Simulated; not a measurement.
# Au2Tl2Cl8, r2SCAN: a self-consistent calculation at fixed positions

Program: an electronic-structure code (development build), plane waves with its own PAW datasets. The cell is strained, with displaced atoms. It was generated, and needn't be a real material.

## Input

Lengths are in Å, energies in eV and positions fractional. Keys for the starting density, mixing and convergence are left out.

```yaml
crystal:
  lattice:
    - [0.099832, 5.699439, 0.050647]
    - [5.856448, -2.744335, -0.075622]
    - [2.025093, -0.047556, -9.245573]
  atoms:
    - { symbol: Au, position: [0.993269, 0.481055, 0.497045] }
    - { symbol: Au, position: [0.500188, 0.480913, 0.004545] }
    - { symbol: Tl, position: [0.232816, 0.996219, 0.746788] }
    - { symbol: Tl, position: [0.760164, 0.988006, 0.250073] }
    - { symbol: Cl, position: [0.824665, 0.133762, 0.574407] }
    - { symbol: Cl, position: [0.679562, 0.871045, 0.933831] }
    - { symbol: Cl, position: [0.203169, 0.882857, 0.43817] }
    - { symbol: Cl, position: [0.340477, 0.118254, 0.069151] }
    - { symbol: Cl, position: [0.724656, 0.548281, 0.64046] }
    - { symbol: Cl, position: [0.166876, 0.46617, 0.84211] }
    - { symbol: Cl, position: [0.272912, 0.460944, 0.354265] }
    - { symbol: Cl, position: [0.799217, 0.523981, 0.13382] }
kpoints:
  mp_grid: { grid: [4, 3, 2], shift: [0.0, 0.5, 0.0] }
magnetization:
  spin_polarized: false
scf:
  occupations: { method: fermi_dirac }
  lower_state_search: "off"
hamiltonian:
  pseudopotentials: { kind: paw }
  xc: r2scan
basis:
  ecutwfc: 500
```

## Result

- Free energy: -57919.1527 eV per cell, -4826.5961 eV per atom (its zero depends on the PAW datasets)
- Energy extrapolated to zero smearing: -57919.1527 eV per cell
- Valence electrons: 120
- k-points at the start of the run: 14
- Spin: not polarised

Electrons near each atom are the smooth valence density's integral over a sphere (radii in Å: Au 1.40, Tl 1.40, Cl 1.28). The spheres may overlap, only waves up to 11 Å⁻¹ are summed, and the values aren't ionic charges.

| Atom | Electrons |
|---|---|
| Au 1 | 18.46 |
| Au 2 | 18.47 |
| Tl 3 | 11.13 |
| Tl 4 | 11.12 |
| Cl 5 | 6.58 |
| Cl 6 | 6.29 |
| Cl 7 | 6.26 |
| Cl 8 | 6.45 |
| Cl 9 | 6.25 |
| Cl 10 | 6.20 |
| Cl 11 | 6.35 |
| Cl 12 | 6.51 |

Long-wave Fourier components of the smooth valence density, as its integral over the cell times exp(-iG·r), in electrons:

| h k l | d, Å | Re | Im |
|---|---|---|---|
| 0 0 1 | 9.227 | -0.44 | 0.03 |
| 0 1 0 | 5.756 | -17.3 | -3.01 |
| 0 1 1 | 5.460 | -0.34 | 0.53 |
| 1 0 0 | 5.185 | 3.28 | 1.10 |
| 1 -1 0 | 5.029 | 2.75 | -0.90 |
| 1 0 1 | 4.691 | -24.1 | 3.42 |
| 1 -1 -1 | 4.642 | 21.8 | -2.81 |
| 0 0 2 | 4.613 | 19.7 | -1.75 |
| 0 1 -1 | 4.458 | 0.13 | -0.21 |
| 1 0 -1 | 4.367 | -44.3 | -1.17 |
| 1 -1 1 | 4.219 | 40.7 | -4.24 |
| 0 1 2 | 4.069 | -38.6 | -3.41 |
| 1 -1 -2 | 3.610 | 13.7 | -0.81 |
| 1 0 2 | 3.599 | 13.1 | 3.26 |

This state isn't known to be the ground state.
